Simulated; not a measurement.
# I2O4Br2Fe2Cl2, PBE: a self-consistent calculation at fixed positions

Program: an electronic-structure code (development build), plane waves with its own PAW datasets. The cell is a stack of two films. It was generated, and needn't be a real material.

## Input

Lengths are in Å, energies in eV and positions fractional. Keys for the starting density, mixing and convergence are left out.

```yaml
crystal:
  lattice:
    - [8.20508, 0.072318, -0.004659]
    - [-0.032265, -3.688462, 0.009281]
    - [-0.004159, -0.018571, 7.597196]
  atoms:
    - { symbol: I, position: [0.732714, 0.767949, 0.137116] }
    - { symbol: I, position: [0.50658, 0.314013, 0.432523] }
    - { symbol: O, position: [0.60182, 0.289079, 0.151138] }
    - { symbol: O, position: [0.64384, 0.775307, 0.423402] }
    - { symbol: Br, position: [0.966655, 0.289108, 0.133873] }
    - { symbol: Br, position: [0.289042, 0.777373, 0.411465] }
    - { symbol: Fe, position: [0.639818, 0.380952, 0.882186] }
    - { symbol: Fe, position: [0.403278, 0.894214, 0.668539] }
    - { symbol: Cl, position: [0.841659, 0.382396, 0.667979] }
    - { symbol: Cl, position: [0.201674, 0.86173, 0.886673] }
    - { symbol: O, position: [0.463936, 0.362342, 0.656717] }
    - { symbol: O, position: [0.562465, 0.855539, 0.885535] }
kpoints:
  mp_grid: { grid: [3, 5, 3], shift: [0.5, 0.5, 0.5] }
magnetization:
  spin_polarized: false
scf:
  occupations: { method: fermi_dirac }
  lower_state_search: "off"
hamiltonian:
  pseudopotentials: { kind: paw }
  xc: pbe
basis:
  ecutwfc: 420
```

## Result

- Free energy: -33967.4103 eV per cell, -2830.6175 eV per atom (its zero depends on the PAW datasets)
- Energy extrapolated to zero smearing: -33967.1993 eV per cell
- Valence electrons: 118
- k-points at the start of the run: 23
- Spin: not polarised

Electrons near each atom are the smooth valence density's integral over a sphere (radii in Å: I 1.40, O 0.95, Br 1.40, Fe 1.40, Cl 1.28). The spheres may overlap, only waves up to 11 Å⁻¹ are summed, and the values aren't ionic charges.

| Atom | Electrons |
|---|---|
| I 1 | 15.17 |
| I 2 | 15.87 |
| O 3 | 5.69 |
| O 4 | 5.62 |
| Br 5 | 6.08 |
| Br 6 | 6.39 |
| Fe 7 | 16.00 |
| Fe 8 | 16.52 |
| Cl 9 | 6.13 |
| Cl 10 | 6.13 |
| O 11 | 5.97 |
| O 12 | 5.61 |

Long-wave Fourier components of the smooth valence density, as its integral over the cell times exp(-iG·r), in electrons:

| h k l | d, Å | Re | Im |
|---|---|---|---|
| 1 0 0 | 8.204 | -48.2 | 22.5 |
| 0 0 1 | 7.597 | -0.20 | 8.62 |
| 1 0 -1 | 5.577 | 2.35 | 30.7 |
| 1 0 1 | 5.571 | 27.0 | 8.16 |
| 2 0 0 | 4.102 | 4.87 | -9.86 |
| 0 0 2 | 3.799 | 0.23 | -1.05 |
| 0 1 0 | 3.688 | -3.67 | 0.86 |
| 2 0 -1 | 3.611 | -6.88 | -28.6 |
| 2 0 1 | 3.608 | -25.5 | -15.6 |
| 1 0 -2 | 3.448 | -6.56 | 11.0 |
| 1 0 2 | 3.446 | -1.00 | -9.00 |
| 1 -1 0 | 3.386 | -5.45 | -19.4 |
| 1 1 0 | 3.342 | 6.92 | -11.1 |
| 0 1 1 | 3.324 | -0.12 | 5.51 |

This state isn't known to be the ground state.
